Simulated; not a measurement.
# Cu2SbZnSe4, PBE: a self-consistent calculation at fixed positions

Program: an electronic-structure code (development build), plane waves with its own PAW datasets. The cell is a known structure type with other elements put in, at an estimated volume. It was generated, and needn't be a real material.

## Input

Lengths are in Å, energies in eV and positions fractional. Keys for the starting density, mixing and convergence are left out.

```yaml
crystal:
  lattice:
    - [0.0, 5.709257, 0.0]
    - [5.709257, 0.0, 0.0]
    - [2.854628, 2.854628, -5.620124]
  atoms:
    - { symbol: Cu, position: [0.25, 0.75, 0.5] }
    - { symbol: Cu, position: [0.75, 0.25, 0.5] }
    - { symbol: Sb, position: [0.5, 0.5, 0.0] }
    - { symbol: Zn, position: [0.0, 0.0, 0.0] }
    - { symbol: Se, position: [0.3794, 0.3794, 0.7526] }
    - { symbol: Se, position: [0.6206, 0.132, 0.2474] }
    - { symbol: Se, position: [0.868, 0.868, 0.7526] }
    - { symbol: Se, position: [0.132, 0.6206, 0.2474] }
kpoints:
  mp_grid: { grid: [4, 4, 3], shift: [0.5, 0.5, 0.5] }
magnetization:
  spin_polarized: false
scf:
  occupations: { method: fermi_dirac, width: 0.0228 }
  lower_state_search: "off"
hamiltonian:
  pseudopotentials: { kind: paw }
  xc: pbe
basis:
  ecutwfc: 420
```

## Result

- Free energy: -44930.6629 eV per cell, -5616.3329 eV per atom (its zero depends on the PAW datasets)
- Energy extrapolated to zero smearing: -44930.6590 eV per cell
- Valence electrons: 129
- k-points at the start of the run: 16
- Spin: not polarised

Electrons near each atom are the smooth valence density's integral over a sphere (radii in Å: Cu 1.40, Sb 1.40, Zn 1.40, Se 1.40). The spheres may overlap, only waves up to 11 Å⁻¹ are summed, and the values aren't ionic charges.

| Atom | Electrons |
|---|---|
| Cu 1 | 18.48 |
| Cu 2 | 18.48 |
| Sb 3 | 13.40 |
| Zn 4 | 11.26 |
| Se 5 | 15.21 |
| Se 6 | 15.20 |
| Se 7 | 15.21 |
| Se 8 | 15.20 |

Long-wave Fourier components of the smooth valence density, as its integral over the cell times exp(-iG·r), in electrons:

| h k l | d, Å | Re | Im |
|---|---|---|---|
| 0 0 1 | 5.620 | -10.9 | 0.00 |
| 0 1 0 | 5.090 | -3.04 | 0.00 |
| 0 1 1 | 5.090 | -3.04 | 0.00 |
| 1 0 0 | 5.090 | -3.04 | 0.00 |
| 1 0 1 | 5.090 | -3.04 | 0.00 |
| 1 1 1 | 4.037 | -12.1 | 0.00 |
| 1 -1 0 | 4.037 | -12.1 | 0.00 |
| 1 1 0 | 3.279 | 48.5 | 45.9 |
| 1 1 2 | 3.279 | 48.5 | -45.9 |
| 1 -1 1 | 3.279 | 48.5 | 45.9 |
| 1 -1 -1 | 3.279 | 48.5 | -45.9 |
| 0 1 2 | 3.132 | 0.62 | 0.00 |
| 0 1 -1 | 3.132 | 0.62 | 0.00 |
| 1 0 2 | 3.132 | 0.62 | 0.00 |

This state isn't known to be the ground state.
